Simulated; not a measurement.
# Ga10Pt2, r2SCAN with spin-orbit coupling: a self-consistent calculation at fixed positions

Program: an electronic-structure code (development build), plane waves with its own PAW datasets. The cell is a crystal's, with a point defect. It was generated, and needn't be a real material.

## Input

Lengths are in Å, energies in eV and positions fractional. Keys for the starting density, mixing and convergence are left out.

```yaml
crystal:
  lattice:
    - [-0.036217, 6.404664, 0.028988]
    - [6.510781, -0.036217, 0.081495]
    - [3.174069, 3.161739, -4.929517]
  atoms:
    - { symbol: Ga, position: [0.968324, 0.976638, 0.962385] }
    - { symbol: Ga, position: [0.457089, 0.490754, 0.007277] }
    - { symbol: Ga, position: [0.301315, 0.235458, 0.46241] }
    - { symbol: Pt, position: [0.766604, 0.726999, 0.487917] }
    - { symbol: Ga, position: [0.825701, 0.283342, 0.70683] }
    - { symbol: Ga, position: [0.265109, 0.476757, 0.750411] }
    - { symbol: Pt, position: [0.472079, 0.946705, 0.748315] }
    - { symbol: Ga, position: [0.971801, 0.76685, 0.748293] }
    - { symbol: Ga, position: [0.757272, 0.534882, 0.247933] }
    - { symbol: Ga, position: [0.165314, 0.698447, 0.339284] }
    - { symbol: Ga, position: [0.999466, 0.192469, 0.283496] }
    - { symbol: Ga, position: [0.49903, 0.992654, 0.271944] }
kpoints:
  mp_grid: { grid: [4, 3, 4], shift: [0.5, 0.5, 0.0] }
magnetization:
  noncollinear: true
  spin_orbit: true
scf:
  occupations: { method: cold, width: 0.0425 }
hamiltonian:
  pseudopotentials: { kind: paw_fr }
  xc: r2scan
basis:
  ecutwfc: 500
```

## Result

- Free energy: -62901.4136 eV per cell, -5241.7845 eV per atom (its zero depends on the PAW datasets)
- Energy extrapolated to zero smearing: -62901.4134 eV per cell
- Valence electrons: 166
- k-points at the start of the run: 24
- Spin: spinor wavefunctions, with every site's spin moment under 0.01 μB

Electrons near each atom are the smooth valence density's integral over a sphere (radii in Å: Ga 1.40, Pt 1.40). The spheres may overlap, only waves up to 11 Å⁻¹ are summed, and the values aren't ionic charges.

| Atom | Electrons |
|---|---|
| Ga 1 | 12.31 |
| Ga 2 | 12.24 |
| Ga 3 | 12.31 |
| Pt 4 | 17.25 |
| Ga 5 | 12.03 |
| Ga 6 | 11.99 |
| Pt 7 | 16.87 |
| Ga 8 | 12.16 |
| Ga 9 | 12.19 |
| Ga 10 | 12.29 |
| Ga 11 | 11.95 |
| Ga 12 | 12.02 |

Long-wave Fourier components of the smooth valence density, as its integral over the cell times exp(-iG·r), in electrons:

| h k l | d, Å | Re | Im |
|---|---|---|---|
| 0 1 0 | 5.514 | 1.48 | 11.5 |
| 1 0 0 | 5.411 | 4.69 | 3.22 |
| 0 1 1 | 5.388 | -3.56 | 0.39 |
| 1 0 1 | 5.365 | -0.20 | -4.17 |
| 0 0 1 | 4.983 | -16.5 | 3.76 |
| 1 -1 0 | 4.591 | 10.4 | -2.15 |
| 1 1 1 | 4.539 | 17.2 | 8.21 |
| 1 1 0 | 3.397 | -9.90 | 3.84 |
| 1 -1 1 | 3.396 | -0.81 | 3.24 |
| 1 -1 -1 | 3.358 | 14.4 | 12.1 |
| 1 1 2 | 3.316 | -0.19 | 12.2 |
| 0 2 1 | 3.255 | 14.1 | 12.7 |
| 2 0 1 | 3.202 | 13.9 | 6.92 |
| 0 1 -1 | 2.990 | 3.32 | -3.89 |

This state isn't known to be the ground state.
